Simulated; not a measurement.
# SnLuPd, a composed functional: a self-consistent calculation at fixed positions

Program: an electronic-structure code (development build), plane waves with its own PAW datasets. The cell is a crystal's, with a point defect. It was generated, and needn't be a real material.

## Input

Lengths are in Å, energies in eV and positions fractional. Keys for the starting density, mixing and convergence are left out.

```yaml
crystal:
  lattice:
    - [-0.000557, 3.225704, 3.226176]
    - [3.227092, -0.000707, 3.226326]
    - [3.227724, 3.226486, -0.001339]
  atoms:
    - { symbol: Sn, position: [0.48865, 0.499147, 0.489395] }
    - { symbol: Lu, position: [0.981866, 0.054564, 0.97805] }
    - { symbol: Pd, position: [0.747859, 0.721484, 0.780896] }
kpoints:
  mp_grid: { grid: [5, 5, 5], shift: [0.0, 0.0, 0.0] }
magnetization:
  spin_polarized: false
scf:
  occupations: { method: fermi_dirac }
  lower_state_search: "off"
hamiltonian:
  pseudopotentials: { kind: paw }
  xc: { exchange: { rpbe: 0.54, b88: 0.46 }, correlation: lda }
basis:
  ecutwfc: 420
```

## Result

- Free energy: -27971.5887 eV per cell, -9323.8629 eV per atom (its zero depends on the PAW datasets)
- Energy extrapolated to zero smearing: -27971.5564 eV per cell
- Valence electrons: 57
- k-points at the start of the run: 63
- Spin: not polarised

Electrons near each atom are the smooth valence density's integral over a sphere (radii in Å: Sn 1.40, Lu 1.40, Pd 1.40). The spheres may overlap, only waves up to 11 Å⁻¹ are summed, and the values aren't ionic charges.

| Atom | Electrons |
|---|---|
| Sn 1 | 12.46 |
| Lu 2 | 22.99 |
| Pd 3 | 17.62 |

Long-wave Fourier components of the smooth valence density, as its integral over the cell times exp(-iG·r), in electrons:

| h k l | d, Å | Re | Im |
|---|---|---|---|
| 0 0 1 | 3.727 | 12.0 | 15.3 |
| 0 1 0 | 3.726 | 5.92 | 6.82 |
| 1 0 0 | 3.726 | 9.24 | 15.0 |
| 1 1 1 | 3.725 | 9.51 | -16.7 |
| 0 1 1 | 3.228 | 13.9 | -2.84 |
| 1 1 0 | 3.227 | 14.0 | -5.77 |
| 1 0 1 | 3.226 | 13.8 | 7.88 |
| 1 0 -1 | 2.283 | 29.0 | 1.51 |
| 0 1 -1 | 2.282 | 26.9 | -3.69 |
| 1 1 2 | 2.282 | 28.9 | 0.23 |
| 1 -1 0 | 2.282 | 27.6 | 5.19 |
| 1 2 1 | 2.282 | 27.6 | -3.48 |
| 2 1 1 | 2.281 | 29.1 | 1.74 |
| 0 1 2 | 1.946 | 5.83 | -8.37 |

This state isn't known to be the ground state.
